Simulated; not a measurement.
# Rb2MnF6Se, LDA: a self-consistent calculation at fixed positions

Program: an electronic-structure code (development build), plane waves with its own PAW datasets. The cell is a crystal's, with a point defect. It was generated, and needn't be a real material.

## Input

Lengths are in Å, energies in eV and positions fractional. Keys for the starting density, mixing and convergence are left out.

```yaml
crystal:
  lattice:
    - [-0.010708, 4.349481, 4.395311]
    - [4.477036, -0.057545, 4.442149]
    - [4.448435, 4.367718, -0.028945]
  atoms:
    - { symbol: Rb, position: [0.262959, 0.238441, 0.2472] }
    - { symbol: Rb, position: [0.745118, 0.750043, 0.762139] }
    - { symbol: Mn, position: [0.014572, 0.008615, 0.982974] }
    - { symbol: F, position: [0.792053, 0.216586, 0.182333] }
    - { symbol: F, position: [0.221434, 0.795171, 0.196737] }
    - { symbol: F, position: [0.183224, 0.807236, 0.799981] }
    - { symbol: F, position: [0.809933, 0.21211, 0.789357] }
    - { symbol: F, position: [0.205461, 0.178433, 0.817719] }
    - { symbol: F, position: [0.806343, 0.814769, 0.211629] }
    - { symbol: Se, position: [0.473337, 0.526479, 0.466872] }
kpoints:
  mp_grid: { grid: [4, 4, 4], shift: [0.5, 0.5, 0.0] }
magnetization:
  spin_polarized: false
scf:
  occupations: { method: cold, width: 0.0296 }
  lower_state_search: "off"
hamiltonian:
  pseudopotentials: { kind: paw }
  xc: lda
basis:
  ecutwfc: 420
```

## Result

- Free energy: -20330.3540 eV per cell, -2033.0354 eV per atom (its zero depends on the PAW datasets)
- Energy extrapolated to zero smearing: -20330.3528 eV per cell
- Valence electrons: 91
- k-points at the start of the run: 32
- Spin: not polarised

Electrons near each atom are the smooth valence density's integral over a sphere (radii in Å: Rb 1.40, Mn 1.40, F 0.96, Se 1.40). The spheres may overlap, only waves up to 11 Å⁻¹ are summed, and the values aren't ionic charges.

| Atom | Electrons |
|---|---|
| Rb 1 | 7.43 |
| Rb 2 | 7.42 |
| Mn 3 | 17.98 |
| F 4 | 6.69 |
| F 5 | 6.68 |
| F 6 | 6.72 |
| F 7 | 6.71 |
| F 8 | 6.82 |
| F 9 | 6.69 |
| Se 10 | 14.57 |

Long-wave Fourier components of the smooth valence density, as its integral over the cell times exp(-iG·r), in electrons:

| h k l | d, Å | Re | Im |
|---|---|---|---|
| 0 1 0 | 5.166 | 12.0 | 1.39 |
| 0 0 1 | 5.122 | 12.4 | -1.55 |
| 1 0 0 | 5.093 | 10.3 | -3.47 |
| 1 1 1 | 5.076 | 11.9 | -3.91 |
| 0 1 1 | 4.468 | 28.3 | 0.65 |
| 1 1 0 | 4.433 | 28.9 | -3.18 |
| 1 0 1 | 4.387 | 26.7 | 6.30 |
| 1 2 1 | 3.153 | 24.7 | -0.64 |
| 0 1 -1 | 3.145 | 23.0 | -6.87 |
| 1 -1 0 | 3.144 | 22.3 | 1.44 |
| 1 0 -1 | 3.141 | 23.7 | -4.69 |
| 1 1 2 | 3.116 | 22.3 | 1.89 |
| 2 1 1 | 3.092 | 22.9 | 6.68 |
| 0 2 1 | 2.702 | -2.07 | 1.72 |

This state isn't known to be the ground state.
